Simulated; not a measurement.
# CCl, HSE06: a self-consistent calculation at fixed positions

Program: an electronic-structure code (development build), plane waves with its own PAW datasets. The system is an isolated atom, molecule or cluster in a periodic box.

## Input

Lengths are in Å, energies in eV and positions fractional. Keys for the starting density, mixing and convergence are left out.

```yaml
crystal:
  lattice:
    - [8.986888, 0.0, 0.0]
    - [0.0, 8.986888, 0.0]
    - [0.0, 0.0, 8.986888]
  atoms:
    - { symbol: C, position: [0.5, 0.5, 0.4048382], spin: 0.5 }
    - { symbol: Cl, position: [0.5, 0.5, 0.5951618], spin: 0.5 }
kpoints:
  mp_grid: { grid: [1, 1, 1], shift: [0, 0, 0] }
magnetization:
  spin_polarized: true
scf:
  occupations: { method: fermi_dirac, width: 0.071 }
hamiltonian:
  pseudopotentials: { kind: paw }
  xc: hse06
basis:
  ecutwfc: 420
```

## Result

- Free energy: -1326.3688 eV per cell, -663.1844 eV per atom (its zero depends on the PAW datasets)
- Energy extrapolated to zero smearing: -1326.3688 eV per cell
- Valence electrons: 11
- k-points at the start of the run: 1
- Spin: collinear
- Total spin moment of the cell: about 1.0 μB

Electrons near each atom are the smooth valence density's integral over a sphere (radii in Å: C 1.06, Cl 1.28). The spheres may overlap, only waves up to 11 Å⁻¹ are summed, and the values aren't ionic charges. The spin moments are the program's own, from other spheres that don't overlap.

| Atom | Electrons | Spin moment, μB |
|---|---|---|
| C 1 | 3.34 | 0.46 |
| Cl 2 | 6.35 | 0.04 |

Long-wave Fourier components of the smooth valence density, as its integral over the cell times exp(-iG·r), in electrons:

| h k l | d, Å | Re | Im |
|---|---|---|---|
| 0 0 1 | 8.987 | -8.36 | 1.43 |
| 0 1 0 | 8.987 | -10.1 | 0.00 |
| 1 0 0 | 8.987 | -10.2 | 0.00 |
| 0 1 1 | 6.355 | 7.72 | -1.30 |
| 0 1 -1 | 6.355 | 7.72 | 1.30 |
| 1 0 1 | 6.355 | 7.74 | -1.29 |
| 1 0 -1 | 6.355 | 7.74 | 1.29 |
| 1 1 0 | 6.355 | 9.32 | 0.00 |
| 1 -1 0 | 6.355 | 9.46 | 0.00 |
| 1 1 1 | 5.189 | -7.11 | 1.19 |
| 1 1 -1 | 5.189 | -7.11 | -1.19 |
| 1 -1 1 | 5.189 | -7.21 | 1.15 |
| 1 -1 -1 | 5.189 | -7.21 | -1.15 |
| 0 0 2 | 4.493 | 2.84 | -1.93 |

This state isn't known to be the ground state.
